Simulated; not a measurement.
# Sr2Tl8La2, a composed functional: a self-consistent calculation at fixed positions

Program: an electronic-structure code (development build), plane waves with its own PAW datasets. The cell is a known structure type with other elements put in, at an estimated volume. It was generated, and needn't be a real material.

## Input

Lengths are in Å, energies in eV and positions fractional. Keys for the starting density, mixing and convergence are left out.

```yaml
crystal:
  lattice:
    - [-1.532206, 0.0, 7.829284]
    - [6.86769, 0.0, 0.0]
    - [2.667742, 6.870373, 3.914642]
  atoms:
    - { symbol: Sr, position: [0.36411, 0.61411, 0.27178] }
    - { symbol: Sr, position: [0.63589, 0.38589, 0.72822] }
    - { symbol: Tl, position: [0.36766, 0.63307, 0.87344] }
    - { symbol: Tl, position: [0.7589, 0.99349, 0.87344] }
    - { symbol: Tl, position: [0.63234, 0.36693, 0.12656] }
    - { symbol: Tl, position: [0.2411, 0.00651, 0.12656] }
    - { symbol: Tl, position: [0.94483, 0.35436, 0.35398] }
    - { symbol: Tl, position: [0.70119, 0.79166, 0.35398] }
    - { symbol: Tl, position: [0.05517, 0.64564, 0.64602] }
    - { symbol: Tl, position: [0.29881, 0.20834, 0.64602] }
    - { symbol: La, position: [0.00076, 0.75076, 0.99848] }
    - { symbol: La, position: [0.99924, 0.24924, 0.00152] }
kpoints:
  mp_grid: { grid: [3, 3, 3], shift: [0.5, 0.5, 0.5] }
magnetization:
  spin_polarized: false
scf:
  occupations: { method: fermi_dirac, width: 0.0252 }
  lower_state_search: "off"
hamiltonian:
  pseudopotentials: { kind: paw }
  xc: { exchange: { slater: 0.72, pbe: 0.28 }, correlation: pbe }
basis:
  ecutwfc: 420
```

## Result

- Free energy: -108326.1233 eV per cell, -9027.1769 eV per atom (its zero depends on the PAW datasets)
- Energy extrapolated to zero smearing: -108326.1117 eV per cell
- Valence electrons: 146
- k-points at the start of the run: 10
- Spin: not polarised

Electrons near each atom are the smooth valence density's integral over a sphere (radii in Å: Sr 1.40, Tl 1.40, La 1.40). The spheres may overlap, only waves up to 11 Å⁻¹ are summed, and the values aren't ionic charges.

| Atom | Electrons |
|---|---|
| Sr 1 | 8.14 |
| Sr 2 | 8.14 |
| Tl 3 | 11.34 |
| Tl 4 | 11.34 |
| Tl 5 | 11.34 |
| Tl 6 | 11.34 |
| Tl 7 | 11.31 |
| Tl 8 | 11.31 |
| Tl 9 | 11.31 |
| Tl 10 | 11.31 |
| La 11 | 8.42 |
| La 12 | 8.42 |

Long-wave Fourier components of the smooth valence density, as its integral over the cell times exp(-iG·r), in electrons:

| h k l | d, Å | Re | Im |
|---|---|---|---|
| 0 0 1 | 6.870 | 19.6 | 0.00 |
| 1 0 0 | 6.803 | 7.16 | 0.00 |
| 1 0 1 | 6.803 | 7.16 | 0.00 |
| 0 1 0 | 6.051 | -12.3 | 0.00 |
| 0 1 1 | 6.051 | 12.3 | 0.00 |
| 1 -1 -1 | 4.375 | -2.29 | 0.00 |
| 1 -1 1 | 4.375 | 2.29 | 0.00 |
| 1 0 -1 | 3.953 | -7.32 | 0.00 |
| 1 0 2 | 3.953 | -7.32 | 0.00 |
| 2 0 1 | 3.915 | -2.16 | 0.00 |
| 1 1 0 | 3.869 | 6.89 | 0.00 |
| 1 1 2 | 3.869 | -6.89 | 0.00 |
| 0 1 2 | 3.788 | -8.42 | 0.00 |
| 0 1 -1 | 3.788 | 8.42 | 0.00 |

This state isn't known to be the ground state.
